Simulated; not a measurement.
# H4Ti2La7, r2SCAN: a self-consistent calculation at fixed positions

Program: an electronic-structure code (development build), plane waves with its own PAW datasets. The cell is a stack of two films. It was generated, and needn't be a real material.

## Input

Lengths are in Å, energies in eV and positions fractional. Keys for the starting density, mixing and convergence are left out.

```yaml
crystal:
  lattice:
    - [3.395088, 0.026982, -0.014904]
    - [1.674177, -2.918948, 0.001815]
    - [-0.131925, -0.09472, 29.774904]
  atoms:
    - { symbol: H, position: [0.853484, 0.982647, 0.050276] }
    - { symbol: H, position: [0.204566, 0.265216, 0.119741] }
    - { symbol: H, position: [0.17801, 0.271365, 0.018976] }
    - { symbol: H, position: [0.444297, 0.685136, 0.082932] }
    - { symbol: Ti, position: [0.451813, 0.644162, 0.02682] }
    - { symbol: Ti, position: [0.862257, 0.956778, 0.09937] }
    - { symbol: La, position: [0.488986, 0.137027, 0.215881] }
    - { symbol: La, position: [0.795331, 0.501842, 0.33093] }
    - { symbol: La, position: [0.202357, 0.782975, 0.447354] }
    - { symbol: La, position: [0.46578, 0.14426, 0.577636] }
    - { symbol: La, position: [0.868482, 0.475224, 0.691124] }
    - { symbol: La, position: [0.186222, 0.782436, 0.811765] }
    - { symbol: La, position: [0.541042, 0.105959, 0.925006] }
kpoints:
  mp_grid: { grid: [6, 6, 1], shift: [0.5, 0.5, 0.5] }
magnetization:
  spin_polarized: false
scf:
  occupations: { method: fermi_dirac, width: 0.0545 }
  lower_state_search: "off"
hamiltonian:
  pseudopotentials: { kind: paw }
  xc: r2scan
basis:
  ecutwfc: 500
```

## Result

- Free energy: -48924.4660 eV per cell, -3763.4205 eV per atom (its zero depends on the PAW datasets)
- Energy extrapolated to zero smearing: -48924.3908 eV per cell
- Valence electrons: 105
- k-points at the start of the run: 18
- Spin: not polarised

Electrons near each atom are the smooth valence density's integral over a sphere (radii in Å: H 0.66, Ti 1.40, La 1.40). The spheres may overlap, only waves up to 11 Å⁻¹ are summed, and the values aren't ionic charges.

| Atom | Electrons |
|---|---|
| H 1 | 0.84 |
| H 2 | 0.66 |
| H 3 | 0.70 |
| H 4 | 0.78 |
| Ti 5 | 11.02 |
| Ti 6 | 11.16 |
| La 7 | 8.35 |
| La 8 | 8.36 |
| La 9 | 8.34 |
| La 10 | 8.34 |
| La 11 | 8.35 |
| La 12 | 8.36 |
| La 13 | 8.37 |

Long-wave Fourier components of the smooth valence density, as its integral over the cell times exp(-iG·r), in electrons:

| h k l | d, Å | Re | Im |
|---|---|---|---|
| 0 0 1 | 29.774 | 12.0 | -4.00 |
| 0 0 2 | 14.887 | 7.10 | -6.54 |
| 0 0 3 | 9.925 | 6.24 | -7.80 |
| 0 0 4 | 7.443 | -1.56 | -7.88 |
| 0 0 5 | 5.955 | -0.75 | -8.79 |
| 0 0 6 | 4.962 | -5.96 | -2.76 |
| 0 0 7 | 4.253 | -3.99 | -1.52 |
| 0 0 8 | 3.722 | -23.7 | 13.4 |
| 0 0 9 | 3.308 | 18.8 | -19.3 |
| 0 0 10 | 2.977 | 10.1 | -15.7 |
| 1 0 0 | 2.958 | -6.85 | 1.44 |
| 1 0 -1 | 2.947 | -10.0 | 1.07 |
| 1 0 1 | 2.941 | -0.86 | 3.40 |
| 0 1 0 | 2.932 | 4.52 | 5.55 |

This state isn't known to be the ground state.
